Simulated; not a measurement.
# Zn2As2Ca, r2SCAN: a self-consistent calculation at fixed positions

Program: an electronic-structure code (development build), plane waves with its own PAW datasets. The cell is a known structure type with other elements put in, at an estimated volume. It was generated, and needn't be a real material.

## Input

Lengths are in Å, energies in eV and positions fractional. Keys for the starting density, mixing and convergence are left out.

```yaml
crystal:
  lattice:
    - [2.060852, 3.569499, 0.0]
    - [-2.060852, 3.569499, 0.0]
    - [0.0, 0.0, 6.977703]
  atoms:
    - { symbol: Zn, position: [0.3333, 0.3334, 0.6318] }
    - { symbol: Zn, position: [0.6667, 0.6666, 0.3682] }
    - { symbol: As, position: [0.3333, 0.3334, 0.2606] }
    - { symbol: As, position: [0.6667, 0.6666, 0.7394] }
    - { symbol: Ca, position: [0.0, 0.0, 0.0] }
kpoints:
  mp_grid: { grid: [5, 5, 3], shift: [0.0, 0.0, 0.0] }
magnetization:
  spin_polarized: false
scf:
  occupations: { method: fermi_dirac }
  lower_state_search: "off"
hamiltonian:
  pseudopotentials: { kind: paw }
  xc: r2scan
basis:
  ecutwfc: 500
```

## Result

- Free energy: -18206.1553 eV per cell, -3641.2311 eV per atom (its zero depends on the PAW datasets)
- Energy extrapolated to zero smearing: -18206.1549 eV per cell
- Valence electrons: 64
- k-points at the start of the run: 24
- Spin: not polarised

Electrons near each atom are the smooth valence density's integral over a sphere (radii in Å: Zn 1.40, As 1.40, Ca 1.40). The spheres may overlap, only waves up to 11 Å⁻¹ are summed, and the values aren't ionic charges.

| Atom | Electrons |
|---|---|
| Zn 1 | 11.33 |
| Zn 2 | 11.33 |
| As 3 | 14.37 |
| As 4 | 14.37 |
| Ca 5 | 8.45 |

Long-wave Fourier components of the smooth valence density, as its integral over the cell times exp(-iG·r), in electrons:

| h k l | d, Å | Re | Im |
|---|---|---|---|
| 0 0 1 | 6.978 | -8.15 | 0.00 |
| 0 1 0 | 3.570 | -14.1 | 0.00 |
| 1 0 0 | 3.570 | -14.1 | 0.00 |
| 1 1 0 | 3.570 | -14.1 | 0.00 |
| 0 0 2 | 3.489 | -17.3 | 0.00 |
| 0 1 1 | 3.178 | 5.31 | 0.00 |
| 0 1 -1 | 3.178 | 19.5 | 0.00 |
| 1 1 1 | 3.178 | 19.5 | 0.00 |
| 1 1 -1 | 3.178 | 5.30 | 0.00 |
| 1 0 1 | 3.178 | 5.30 | 0.00 |
| 1 0 -1 | 3.178 | 19.5 | 0.00 |
| 0 1 2 | 2.495 | 3.08 | 0.00 |
| 0 1 -2 | 2.495 | 25.1 | 0.00 |
| 1 0 2 | 2.495 | 3.06 | 0.00 |

This state isn't known to be the ground state.
